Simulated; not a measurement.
# Cs4B2P4, PBE: a self-consistent calculation at fixed positions

Program: an electronic-structure code (development build), plane waves with its own PAW datasets. The cell is a known structure type with other elements put in, then strained and with its atoms displaced. It was generated, and needn't be a real material.

## Input

Lengths are in Å, energies in eV and positions fractional. Keys for the starting density, mixing and convergence are left out.

```yaml
crystal:
  lattice:
    - [-0.026379, -0.121672, 6.203047]
    - [7.125925, -3.845716, 3.143631]
    - [6.970357, 3.499052, -3.202902]
  atoms:
    - { symbol: Cs, position: [0.342883, 0.019136, 0.691642] }
    - { symbol: Cs, position: [0.657269, 0.981686, 0.320797] }
    - { symbol: Cs, position: [0.159116, 0.690423, 0.01169] }
    - { symbol: Cs, position: [0.828674, 0.309599, 0.976135] }
    - { symbol: B, position: [0.255209, 0.495832, 0.502496] }
    - { symbol: B, position: [0.75007, 0.501414, 0.50128] }
    - { symbol: P, position: [0.343819, 0.751228, 0.437901] }
    - { symbol: P, position: [0.647964, 0.269596, 0.563231] }
    - { symbol: P, position: [0.147479, 0.444126, 0.741903] }
    - { symbol: P, position: [0.864502, 0.555188, 0.271806] }
kpoints:
  mp_grid: { grid: [4, 3, 3], shift: [0.5, 0.0, 0.5] }
magnetization:
  spin_polarized: false
scf:
  occupations: { method: fermi_dirac }
  lower_state_search: "off"
hamiltonian:
  pseudopotentials: { kind: paw }
  xc: pbe
basis:
  ecutwfc: 420
```

## Result

- Free energy: -26017.6002 eV per cell, -2601.7600 eV per atom (its zero depends on the PAW datasets)
- Energy extrapolated to zero smearing: -26017.4788 eV per cell
- Valence electrons: 62
- k-points at the start of the run: 18
- Spin: not polarised

Electrons near each atom are the smooth valence density's integral over a sphere (radii in Å: Cs 1.40, B 1.15, P 1.39). The spheres may overlap, only waves up to 11 Å⁻¹ are summed, and the values aren't ionic charges.

| Atom | Electrons |
|---|---|
| Cs 1 | 6.70 |
| Cs 2 | 6.70 |
| Cs 3 | 6.70 |
| Cs 4 | 6.71 |
| B 5 | 2.45 |
| B 6 | 2.42 |
| P 7 | 4.22 |
| P 8 | 4.33 |
| P 9 | 4.30 |
| P 10 | 4.35 |

Long-wave Fourier components of the smooth valence density, as its integral over the cell times exp(-iG·r), in electrons:

| h k l | d, Å | Re | Im |
|---|---|---|---|
| 0 1 1 | 7.041 | 4.89 | -0.44 |
| 0 1 0 | 6.554 | -4.77 | -0.07 |
| 0 0 1 | 6.293 | -5.24 | 0.83 |
| 1 0 -1 | 5.695 | 0.86 | -0.10 |
| 1 1 0 | 5.653 | -0.42 | 0.29 |
| 1 1 -1 | 4.796 | 0.97 | -0.02 |
| 1 0 0 | 4.611 | -0.19 | -0.03 |
| 0 2 1 | 4.027 | -11.8 | -0.76 |
| 1 2 0 | 4.012 | -7.17 | -0.79 |
| 1 -1 -1 | 3.929 | -6.44 | 0.04 |
| 1 0 -2 | 3.918 | 6.83 | 0.16 |
| 0 1 2 | 3.847 | -11.0 | 0.39 |
| 1 1 1 | 3.790 | 6.67 | 0.52 |
| 1 -1 -2 | 3.760 | 0.48 | 0.93 |

This state isn't known to be the ground state.
